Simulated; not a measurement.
# KP3O4, PBE: a self-consistent calculation at fixed positions

Program: an electronic-structure code (development build), plane waves with its own PAW datasets. The cell is a known structure type with other elements put in, at an estimated volume. It was generated, and needn't be a real material.

## Input

Lengths are in Å, energies in eV and positions fractional. Keys for the starting density, mixing and convergence are left out.

```yaml
crystal:
  lattice:
    - [3.74838, 0.0, 0.0]
    - [0.0, 3.74838, 0.0]
    - [0.0, 0.0, 9.480458]
  atoms:
    - { symbol: K, position: [0.0, 0.0, 0.5] }
    - { symbol: P, position: [0.5, 0.5, 0.27771] }
    - { symbol: P, position: [0.5, 0.5, 0.72229] }
    - { symbol: P, position: [0.0, 0.0, 0.0] }
    - { symbol: O, position: [0.0, 0.5, 0.15339] }
    - { symbol: O, position: [0.5, 0.0, 0.15339] }
    - { symbol: O, position: [0.0, 0.5, 0.84661] }
    - { symbol: O, position: [0.5, 0.0, 0.84661] }
kpoints:
  mp_grid: { grid: [5, 5, 2], shift: [0.5, 0.5, 0.5] }
magnetization:
  spin_polarized: false
scf:
  occupations: { method: fermi_dirac }
  lower_state_search: "off"
hamiltonian:
  pseudopotentials: { kind: paw }
  xc: pbe
total_charge: 1
basis:
  ecutwfc: 420
```

## Result

- Free energy: -6070.1169 eV per cell, -758.7646 eV per atom (its zero depends on the PAW datasets)
- Energy extrapolated to zero smearing: -6070.0766 eV per cell
- Valence electrons: 47
- k-points at the start of the run: 6
- Spin: not polarised

Electrons near each atom are the smooth valence density's integral over a sphere (radii in Å: K 1.40, P 1.39, O 0.95). The spheres may overlap, only waves up to 11 Å⁻¹ are summed, and the values aren't ionic charges.

| Atom | Electrons |
|---|---|
| K 1 | 7.80 |
| P 2 | 3.88 |
| P 3 | 3.88 |
| P 4 | 3.60 |
| O 5 | 5.37 |
| O 6 | 5.37 |
| O 7 | 5.37 |
| O 8 | 5.37 |

Long-wave Fourier components of the smooth valence density, as its integral over the cell times exp(-iG·r), in electrons:

| h k l | d, Å | Re | Im |
|---|---|---|---|
| 0 0 1 | 9.480 | 8.00 | 0.00 |
| 0 0 2 | 4.740 | -3.54 | 0.00 |
| 0 1 0 | 3.748 | 3.56 | 0.00 |
| 1 0 0 | 3.748 | 3.56 | 0.00 |
| 0 1 1 | 3.486 | -2.75 | 0.00 |
| 0 1 -1 | 3.486 | -2.75 | 0.00 |
| 1 0 1 | 3.486 | -2.75 | 0.00 |
| 1 0 -1 | 3.486 | -2.75 | 0.00 |
| 0 0 3 | 3.160 | -19.3 | 0.00 |
| 0 1 2 | 2.940 | 9.06 | 0.00 |
| 0 1 -2 | 2.940 | 9.06 | 0.00 |
| 1 0 2 | 2.940 | 9.06 | 0.00 |
| 1 0 -2 | 2.940 | 9.06 | 0.00 |
| 1 1 0 | 2.651 | -8.05 | 0.00 |

This state isn't known to be the ground state.
